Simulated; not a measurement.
# Si2Ir2Ho, PBE: a self-consistent calculation at fixed positions

Program: an electronic-structure code (development build), plane waves with its own PAW datasets. The cell matches entry 1539465 of the Crystallography Open Database, at 1.044 times its volume per atom.

## Input

Lengths are in Å, energies in eV and positions fractional. Keys for the starting density, mixing and convergence are left out.

```yaml
crystal:
  lattice:
    - [-2.05025398, 2.05025398, 4.92375442]
    - [2.05025398, -2.05025398, 4.92375442]
    - [2.05025398, 2.05025398, -4.92375442]
  atoms:
    - { symbol: Si, position: [0.375, 0.375, 0.0] }
    - { symbol: Si, position: [0.625, 0.625, 0.0] }
    - { symbol: Ir, position: [0.75, 0.25, 0.5] }
    - { symbol: Ir, position: [0.25, 0.75, 0.5] }
    - { symbol: Ho, position: [0.0, 0.0, 0.0] }
kpoints:
  mp_grid: { grid: [5, 5, 6], shift: [0.5, 0.5, 0.5] }
magnetization:
  spin_polarized: true
scf:
  occupations: { method: fermi_dirac }
hamiltonian:
  pseudopotentials: { kind: paw }
  xc: pbe
basis:
  ecutwfc: 420
```

## Result

- Free energy: -36466.7651 eV per cell, -7293.3530 eV per atom (its zero depends on the PAW datasets)
- Energy extrapolated to zero smearing: -36466.7102 eV per cell
- Valence electrons: 63
- k-points at the start of the run: 45
- Spin: collinear
- Total spin moment of the cell: about 3.5 μB

Electrons near each atom are the smooth valence density's integral over a sphere (radii in Å: Si 1.40, Ir 1.40, Ho 1.40). The spheres may overlap, only waves up to 11 Å⁻¹ are summed, and the values aren't ionic charges. The spin moments are the program's own, from other spheres that don't overlap.

| Atom | Electrons | Spin moment, μB |
|---|---|---|
| Si 1 | 4.07 | -0.01 |
| Si 2 | 4.07 | -0.01 |
| Ir 3 | 16.29 | 0.00 |
| Ir 4 | 16.29 | 0.00 |
| Ho 5 | 18.88 | 3.59 |

Long-wave Fourier components of the smooth valence density, as its integral over the cell times exp(-iG·r), in electrons:

| h k l | d, Å | Re | Im |
|---|---|---|---|
| 1 1 -1 | 4.924 | -10.2 | 0.00 |
| 0 1 0 | 3.785 | 13.0 | 0.00 |
| 0 1 -1 | 3.785 | 13.0 | 0.00 |
| 1 0 0 | 3.785 | 13.0 | 0.00 |
| 1 0 -1 | 3.785 | 13.0 | 0.00 |
| 0 0 1 | 2.900 | -4.16 | 0.00 |
| 1 -1 0 | 2.900 | -4.17 | 0.00 |
| 1 2 -2 | 2.563 | 12.8 | 0.00 |
| 1 2 -1 | 2.563 | 12.8 | 0.00 |
| 2 1 -2 | 2.563 | 12.8 | 0.00 |
| 2 1 -1 | 2.563 | 12.8 | 0.00 |
| 0 2 -1 | 2.498 | 27.8 | 0.00 |
| 1 1 0 | 2.498 | 27.8 | 0.00 |
| 1 1 -2 | 2.498 | 27.8 | 0.00 |

This state isn't known to be the ground state. An open f shell has many self-consistent states, and a run often ends in a higher one.
